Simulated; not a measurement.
# P2Pt8BaNi2, r2SCAN +U: a self-consistent calculation at fixed positions

Program: an electronic-structure code (development build), plane waves with its own PAW datasets. The cell is a known structure type with other elements put in, at an estimated volume. It was generated, and needn't be a real material.

## Input

Lengths are in Å, energies in eV and positions fractional. Keys for the starting density, mixing and convergence are left out.

```yaml
crystal:
  lattice:
    - [2.872511, 4.975322, 0.0]
    - [-2.872511, 4.975322, 0.0]
    - [0.0, -3.316885, 8.508814]
  atoms:
    - { symbol: P, position: [0.42458, 0.42458, 0.27374] }
    - { symbol: P, position: [0.57542, 0.57542, 0.72626] }
    - { symbol: Pt, position: [0.34994, 0.34994, 0.04982] }
    - { symbol: Pt, position: [0.65006, 0.65006, 0.95018] }
    - { symbol: Ba, position: [0.0, 0.0, 0.0] }
    - { symbol: Pt, position: [0.87865, 0.56535, 0.65895] }
    - { symbol: Pt, position: [0.21495, 0.87865, 0.65895] }
    - { symbol: Pt, position: [0.56535, 0.21495, 0.65895] }
    - { symbol: Pt, position: [0.12135, 0.43465, 0.34105] }
    - { symbol: Pt, position: [0.78505, 0.12135, 0.34105] }
    - { symbol: Pt, position: [0.43465, 0.78505, 0.34105] }
    - { symbol: Ni, position: [0.16957, 0.16957, 0.50871] }
    - { symbol: Ni, position: [0.83043, 0.83043, 0.49129] }
kpoints:
  mp_grid: { grid: [4, 4, 2], shift: [0.5, 0.5, 0.5] }
magnetization:
  spin_polarized: false
scf:
  occupations: { method: fermi_dirac }
  lower_state_search: "off"
hamiltonian:
  pseudopotentials: { kind: paw }
  xc: r2scan
  hubbard:
    projectors: all-electron-ortho-atomic
    sites: [{ species: Ni, l: d, u_eff: 1.25 }]
basis:
  ecutwfc: 500
```

## Result

- Free energy: -119461.0030 eV per cell, -9189.3079 eV per atom (its zero depends on the PAW datasets)
- Energy extrapolated to zero smearing: -119460.8937 eV per cell
- Valence electrons: 200
- k-points at the start of the run: 16
- Spin: not polarised

Electrons near each atom are the smooth valence density's integral over a sphere (radii in Å: P 1.39, Pt 1.40, Ba 1.40, Ni 1.38). The spheres may overlap, only waves up to 11 Å⁻¹ are summed, and the values aren't ionic charges.

| Atom | Electrons |
|---|---|
| P 1 | 8.39 |
| P 2 | 8.39 |
| Pt 3 | 17.31 |
| Pt 4 | 17.31 |
| Ba 5 | 7.38 |
| Pt 6 | 17.37 |
| Pt 7 | 17.37 |
| Pt 8 | 17.37 |
| Pt 9 | 17.37 |
| Pt 10 | 17.37 |
| Pt 11 | 17.37 |
| Ni 12 | 18.52 |
| Ni 13 | 18.52 |

Eigenvalues of the Hubbard occupation matrices (for one spin):

- Ni 12 3d: 0.79 0.79 0.95 0.95 0.96
- Ni 13 3d: 0.79 0.79 0.95 0.95 0.96

Long-wave Fourier components of the smooth valence density, as its integral over the cell times exp(-iG·r), in electrons:

| h k l | d, Å | Re | Im |
|---|---|---|---|
| 0 0 1 | 8.509 | -50.0 | 0.00 |
| 0 1 0 | 4.883 | -0.85 | 0.00 |
| 1 0 0 | 4.883 | -0.85 | 0.00 |
| 1 1 -1 | 4.883 | -0.85 | 0.00 |
| 0 1 -1 | 4.636 | -13.5 | 0.00 |
| 1 0 -1 | 4.636 | -13.5 | 0.00 |
| 1 1 0 | 4.636 | -13.5 | 0.00 |
| 0 0 2 | 4.254 | 18.7 | 0.00 |
| 0 1 1 | 3.924 | -34.2 | 0.00 |
| 1 0 1 | 3.924 | -34.2 | 0.00 |
| 1 1 -2 | 3.924 | -34.2 | 0.00 |
| 1 0 -2 | 3.563 | 22.1 | 0.00 |
| 0 1 -2 | 3.563 | 22.1 | 0.00 |
| 1 1 1 | 3.563 | 22.1 | 0.00 |

This state isn't known to be the ground state.
